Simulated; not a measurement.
# Si2Cu2Lu2, a composed functional: a self-consistent calculation at fixed positions

Program: an electronic-structure code (development build), plane waves with its own PAW datasets. The cell is strained, with displaced atoms. It was generated, and needn't be a real material.

## Input

Lengths are in Å, energies in eV and positions fractional. Keys for the starting density, mixing and convergence are left out.

```yaml
crystal:
  lattice:
    - [2.02829, 3.490299, 0.039289]
    - [-1.985647, 3.465679, 0.001496]
    - [0.064422, 0.040139, 7.164044]
  atoms:
    - { symbol: Si, position: [0.278275, 0.333365, 0.746734] }
    - { symbol: Si, position: [0.716073, 0.646495, 0.253984] }
    - { symbol: Cu, position: [0.440413, 0.317031, 0.246452] }
    - { symbol: Cu, position: [0.683447, 0.697132, 0.721207] }
    - { symbol: Lu, position: [0.077907, 0.971991, 0.001508] }
    - { symbol: Lu, position: [0.058522, 0.952403, 0.502162] }
kpoints:
  mp_grid: { grid: [5, 5, 3], shift: [0.5, 0.5, 0.5] }
magnetization:
  spin_polarized: false
scf:
  occupations: { method: fermi_dirac }
  lower_state_search: "off"
hamiltonian:
  pseudopotentials: { kind: paw }
  xc:
    exchange: { pbe: { weight: 1.0, kappa: 0.762, mu: 0.1423 } }
    correlation: { pbe: { weight: 1.0, beta: 0.0578 } }
basis:
  ecutwfc: 420
```

## Result

- Free energy: -43696.5382 eV per cell, -7282.7564 eV per atom (its zero depends on the PAW datasets)
- Energy extrapolated to zero smearing: -43696.5024 eV per cell
- Valence electrons: 96
- k-points at the start of the run: 38
- Spin: not polarised

Electrons near each atom are the smooth valence density's integral over a sphere (radii in Å: Si 1.40, Cu 1.40, Lu 1.40). The spheres may overlap, only waves up to 11 Å⁻¹ are summed, and the values aren't ionic charges.

| Atom | Electrons |
|---|---|
| Si 1 | 3.86 |
| Si 2 | 3.76 |
| Cu 3 | 19.03 |
| Cu 4 | 19.06 |
| Lu 5 | 22.96 |
| Lu 6 | 23.03 |

Long-wave Fourier components of the smooth valence density, as the integral over the cell of the density times exp(-iG·r), in electrons:

| h k l | d, Å | Re | Im |
|---|---|---|---|
| 0 0 1 | 7.163 | -3.00 | -0.19 |
| 0 0 2 | 3.581 | 4.13 | -7.11 |
| 1 0 0 | 3.494 | 12.5 | -7.03 |
| 1 1 0 | 3.478 | 23.4 | -2.30 |
| 0 1 0 | 3.458 | 22.9 | 9.12 |
| 1 0 1 | 3.168 | -16.4 | 3.54 |
| 1 1 1 | 3.142 | 24.2 | -13.6 |
| 0 1 -1 | 3.127 | 26.5 | -6.46 |
| 1 1 -1 | 3.115 | -21.8 | 9.43 |
| 1 0 -1 | 3.114 | 16.1 | -12.5 |
| 0 1 1 | 3.102 | -24.0 | -3.44 |
| 1 0 2 | 2.529 | 49.2 | -17.4 |
| 1 1 2 | 2.509 | 36.2 | -7.74 |
| 0 1 -2 | 2.500 | 35.5 | 6.43 |

This state isn't known to be the ground state.
